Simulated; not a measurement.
# ReO6CaSr2, PBE: a self-consistent calculation at fixed positions

Program: an electronic-structure code (development build), plane waves with its own PAW datasets. The cell is a known structure type with other elements put in, then strained and with its atoms displaced. It was generated, and needn't be a real material.

## Input

Lengths are in Å, energies in eV and positions fractional. Keys for the starting density, mixing and convergence are left out.

```yaml
crystal:
  lattice:
    - [0.029605, 4.182775, 4.198029]
    - [4.256987, -0.050395, 4.278028]
    - [4.155911, 4.161699, 0.050682]
  atoms:
    - { symbol: Re, position: [0.014863, 0.999578, 0.994557] }
    - { symbol: O, position: [0.714351, 0.259564, 0.27803] }
    - { symbol: O, position: [0.226248, 0.740059, 0.24687] }
    - { symbol: O, position: [0.304714, 0.730779, 0.742857] }
    - { symbol: O, position: [0.708916, 0.268716, 0.758337] }
    - { symbol: O, position: [0.208591, 0.250515, 0.753055] }
    - { symbol: O, position: [0.757903, 0.734853, 0.270466] }
    - { symbol: Ca, position: [0.464227, 0.509156, 0.512355] }
    - { symbol: Sr, position: [0.249979, 0.29414, 0.214388] }
    - { symbol: Sr, position: [0.779888, 0.756007, 0.789887] }
kpoints:
  mp_grid: { grid: [4, 4, 4], shift: [0.0, 0.5, 0.0] }
magnetization:
  spin_polarized: false
scf:
  occupations: { method: fermi_dirac }
  lower_state_search: "off"
hamiltonian:
  pseudopotentials: { kind: paw }
  xc: pbe
basis:
  ecutwfc: 420
```

## Result

- Free energy: -23183.0501 eV per cell, -2318.3050 eV per atom (its zero depends on the PAW datasets)
- Energy extrapolated to zero smearing: -23182.9775 eV per cell
- Valence electrons: 81
- k-points at the start of the run: 32
- Spin: not polarised

Electrons near each atom are the smooth valence density's integral over a sphere (radii in Å: Re 1.40, O 0.95, Ca 1.40, Sr 1.40). The spheres may overlap, only waves up to 11 Å⁻¹ are summed, and the values aren't ionic charges.

| Atom | Electrons |
|---|---|
| Re 1 | 13.59 |
| O 2 | 5.57 |
| O 3 | 5.67 |
| O 4 | 5.62 |
| O 5 | 5.57 |
| O 6 | 5.69 |
| O 7 | 5.57 |
| Ca 8 | 9.55 |
| Sr 9 | 7.96 |
| Sr 10 | 7.95 |

Long-wave Fourier components of the smooth valence density, as its integral over the cell times exp(-iG·r), in electrons:

| h k l | d, Å | Re | Im |
|---|---|---|---|
| 0 1 0 | 4.939 | -0.55 | 0.70 |
| 1 1 1 | 4.861 | 4.24 | -0.22 |
| 1 0 0 | 4.816 | 3.02 | -2.42 |
| 0 0 1 | 4.783 | 5.44 | 0.98 |
| 1 1 0 | 4.211 | 15.8 | 3.44 |
| 1 0 1 | 4.197 | 16.0 | -1.23 |
| 0 1 1 | 4.190 | 15.8 | 1.21 |
| 1 2 1 | 3.017 | 13.1 | -3.39 |
| 1 -1 0 | 2.990 | 14.1 | 0.63 |
| 0 1 -1 | 2.982 | 13.3 | -1.51 |
| 2 1 1 | 2.963 | 12.8 | -8.50 |
| 1 1 2 | 2.940 | 12.3 | -2.12 |
| 1 0 -1 | 2.925 | 13.7 | 0.29 |
| 1 2 0 | 2.568 | 2.11 | -1.79 |

This state isn't known to be the ground state.
